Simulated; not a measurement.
# PbAl2Se4, r2SCAN with spin-orbit coupling: a self-consistent calculation at fixed positions

Program: an electronic-structure code (development build), plane waves with its own PAW datasets. The cell is a known structure type with other elements put in, then strained and with its atoms displaced. It was generated, and needn't be a real material.

## Input

Lengths are in Å, energies in eV and positions fractional. Keys for the starting density, mixing and convergence are left out.

```yaml
crystal:
  lattice:
    - [0.023722, 5.852426, 0.064723]
    - [5.836832, 0.023722, -0.009918]
    - [2.940099, 2.873975, -5.636772]
  atoms:
    - { symbol: Pb, position: [0.992111, 0.00995, 0.979835] }
    - { symbol: Al, position: [0.762227, 0.255034, 0.479726] }
    - { symbol: Se, position: [0.389075, 0.417894, 0.716349] }
    - { symbol: Se, position: [0.609167, 0.131527, 0.255473] }
    - { symbol: Se, position: [0.88284, 0.906783, 0.725376] }
    - { symbol: Se, position: [0.152174, 0.605598, 0.232924] }
    - { symbol: Al, position: [0.480569, 0.53496, 0.998894] }
kpoints:
  mp_grid: { grid: [4, 4, 3], shift: [0.0, 0.5, 0.5] }
magnetization:
  noncollinear: true
  spin_orbit: true
scf:
  occupations: { method: gaussian, width: 0.0652 }
hamiltonian:
  pseudopotentials: { kind: paw_fr }
  xc: r2scan
basis:
  ecutwfc: 500
```

## Result

- Free energy: -34870.3791 eV per cell, -4981.4827 eV per atom (its zero depends on the PAW datasets)
- Energy extrapolated to zero smearing: -34870.3791 eV per cell
- Valence electrons: 84
- k-points at the start of the run: 24
- Spin: spinor wavefunctions, with every site's spin moment under 0.01 μB

Electrons near each atom are the smooth valence density's integral over a sphere (radii in Å: Pb 1.40, Al 1.40, Se 1.40). The spheres may overlap, only waves up to 11 Å⁻¹ are summed, and the values aren't ionic charges.

| Atom | Electrons |
|---|---|
| Pb 1 | 12.29 |
| Al 2 | 2.07 |
| Se 3 | 15.04 |
| Se 4 | 15.14 |
| Se 5 | 15.27 |
| Se 6 | 15.30 |
| Al 7 | 2.19 |

Long-wave Fourier components of the smooth valence density, as the integral over the cell of the density times exp(-iG·r), in electrons:

| h k l | d, Å | Re | Im |
|---|---|---|---|
| 0 0 1 | 5.663 | 7.08 | 0.78 |
| 1 0 0 | 5.247 | 6.36 | -0.32 |
| 0 1 1 | 5.196 | 5.88 | 5.13 |
| 0 1 0 | 5.181 | 7.28 | -2.77 |
| 1 0 1 | 5.152 | 8.17 | 1.58 |
| 1 1 1 | 4.149 | 9.79 | 5.12 |
| 1 -1 0 | 4.115 | 9.82 | 7.67 |
| 1 1 0 | 3.369 | 16.6 | 45.6 |
| 1 -1 -1 | 3.358 | 6.59 | -45.7 |
| 1 1 2 | 3.326 | 12.5 | -44.5 |
| 1 -1 1 | 3.301 | 2.19 | 46.9 |
| 1 0 -1 | 3.205 | 11.5 | -4.11 |
| 0 1 2 | 3.175 | 10.2 | 5.48 |
| 0 1 -1 | 3.165 | 8.86 | -0.71 |

This state isn't known to be the ground state.
